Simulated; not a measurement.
# MnSb2, PBE: a self-consistent calculation at fixed positions

Program: an electronic-structure code (development build), plane waves with its own PAW datasets. The cell is a known structure type with other elements put in, at an estimated volume. It was generated, and needn't be a real material.

## Input

Lengths are in Å, energies in eV and positions fractional. Keys for the starting density, mixing and convergence are left out.

```yaml
crystal:
  lattice:
    - [3.63273, 0.0, 0.0]
    - [-1.816365, 3.146039, 0.0]
    - [0.0, 0.0, 6.249796]
  atoms:
    - { symbol: Mn, position: [0.0, 0.0, 0.0] }
    - { symbol: Sb, position: [0.6667, 0.3333, 0.2628] }
    - { symbol: Sb, position: [0.3333, 0.6667, 0.7372] }
kpoints:
  mp_grid: { grid: [6, 6, 3], shift: [0.0, 0.0, 0.0] }
magnetization:
  spin_polarized: false
scf:
  occupations: { method: fermi_dirac, width: 0.1066 }
  lower_state_search: "off"
hamiltonian:
  pseudopotentials: { kind: paw }
  xc: pbe
basis:
  ecutwfc: 420
```

## Result

- Free energy: -16866.8402 eV per cell, -5622.2801 eV per atom (its zero depends on the PAW datasets)
- Energy extrapolated to zero smearing: -16866.7533 eV per cell
- Valence electrons: 45
- k-points at the start of the run: 34
- Spin: not polarised

Electrons near each atom are the smooth valence density's integral over a sphere (radii in Å: Mn 1.40, Sb 1.40). The spheres may overlap, only waves up to 11 Å⁻¹ are summed, and the values aren't ionic charges.

| Atom | Electrons |
|---|---|
| Mn 1 | 14.55 |
| Sb 2 | 13.05 |
| Sb 3 | 13.05 |

Long-wave Fourier components of the smooth valence density, as its integral over the cell times exp(-iG·r), in electrons:

| h k l | d, Å | Re | Im |
|---|---|---|---|
| 0 0 1 | 6.250 | 11.6 | 0.00 |
| 1 0 0 | 3.146 | 1.56 | 0.00 |
| 0 1 0 | 3.146 | 1.56 | 0.00 |
| 1 -1 0 | 3.146 | 1.55 | 0.00 |
| 0 0 2 | 3.125 | -7.37 | 0.00 |
| 1 0 1 | 2.810 | 25.1 | 0.00 |
| 1 0 -1 | 2.810 | -3.79 | 0.00 |
| 0 1 1 | 2.810 | -3.79 | 0.00 |
| 0 1 -1 | 2.810 | 25.1 | 0.00 |
| 1 -1 1 | 2.810 | -3.78 | 0.00 |
| 1 -1 -1 | 2.810 | 25.0 | 0.00 |
| 1 0 2 | 2.217 | 12.8 | 0.00 |
| 1 0 -2 | 2.217 | 16.6 | 0.00 |
| 0 1 2 | 2.217 | 16.6 | 0.00 |

This state isn't known to be the ground state.
